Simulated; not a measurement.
# Cs2Gd2Cu2Se6, r2SCAN: a self-consistent calculation at fixed positions

Program: an electronic-structure code (development build), plane waves with its own PAW datasets. The cell is a known structure type with other elements put in, then strained and with its atoms displaced. It was generated, and needn't be a real material.

## Input

Lengths are in Å, energies in eV and positions fractional. Keys for the starting density, mixing and convergence are left out.

```yaml
crystal:
  lattice:
    - [4.223801, 0.001233, -0.011291]
    - [2.109553, -7.972648, 0.032485]
    - [0.029203, 0.051782, -10.912285]
  atoms:
    - { symbol: Cs, position: [0.761, 0.481996, 0.740652] }
    - { symbol: Cs, position: [0.289885, 0.480024, 0.250794] }
    - { symbol: Gd, position: [0.98345, 0.98931, 0.983412] }
    - { symbol: Gd, position: [0.95917, 0.991447, 0.495177] }
    - { symbol: Cu, position: [0.497996, 0.056262, 0.751024] }
    - { symbol: Cu, position: [0.580746, 0.92581, 0.242567] }
    - { symbol: Se, position: [0.438265, 0.269612, 0.96544] }
    - { symbol: Se, position: [0.617674, 0.765997, 0.430249] }
    - { symbol: Se, position: [0.613464, 0.774503, 0.06121] }
    - { symbol: Se, position: [0.397927, 0.221323, 0.561283] }
    - { symbol: Se, position: [0.046254, 0.888474, 0.748897] }
    - { symbol: Se, position: [0.964874, 0.121767, 0.245011] }
kpoints:
  mp_grid: { grid: [5, 3, 2], shift: [0.5, 0.5, 0.5] }
magnetization:
  spin_polarized: false
scf:
  occupations: { method: gaussian, width: 0.0144 }
  lower_state_search: standard
hamiltonian:
  pseudopotentials: { kind: paw }
  xc: r2scan
basis:
  ecutwfc: 500
```

## Result

- Free energy: -76194.0954 eV per cell, -6349.5079 eV per atom (its zero depends on the PAW datasets)
- Energy extrapolated to zero smearing: -76194.0942 eV per cell
- Valence electrons: 188
- k-points at the start of the run: 15
- Spin: not polarised

Electrons near each atom are the smooth valence density's integral over a sphere (radii in Å: Cs 1.40, Gd 1.40, Cu 1.40, Se 1.40). The spheres may overlap, only waves up to 11 Å⁻¹ are summed, and the values aren't ionic charges.

| Atom | Electrons |
|---|---|
| Cs 1 | 6.68 |
| Cs 2 | 6.69 |
| Gd 3 | 15.78 |
| Gd 4 | 15.80 |
| Cu 5 | 18.40 |
| Cu 6 | 18.48 |
| Se 7 | 14.92 |
| Se 8 | 15.09 |
| Se 9 | 15.10 |
| Se 10 | 15.10 |
| Se 11 | 15.16 |
| Se 12 | 15.01 |

Long-wave Fourier components of the smooth valence density, as its integral over the cell times exp(-iG·r), in electrons:

| h k l | d, Å | Re | Im |
|---|---|---|---|
| 0 0 1 | 10.912 | 1.89 | -1.98 |
| 0 1 0 | 7.973 | 78.0 | 1.40 |
| 0 1 -1 | 6.467 | -16.6 | -2.17 |
| 0 1 1 | 6.409 | 12.6 | 1.30 |
| 0 0 2 | 5.456 | -3.67 | -2.04 |
| 0 1 -2 | 4.523 | -5.75 | -1.18 |
| 0 1 2 | 4.483 | -15.0 | -2.18 |
| 1 0 0 | 4.083 | -22.6 | 16.2 |
| 1 1 0 | 4.082 | -15.1 | 15.1 |
| 0 2 0 | 3.986 | 9.88 | 12.6 |
| 1 0 1 | 3.834 | 13.4 | 1.92 |
| 1 1 1 | 3.827 | -15.2 | 7.93 |
| 1 1 -1 | 3.820 | 24.5 | -3.26 |
| 1 0 -1 | 3.815 | -18.5 | -0.64 |

This state isn't known to be the ground state.
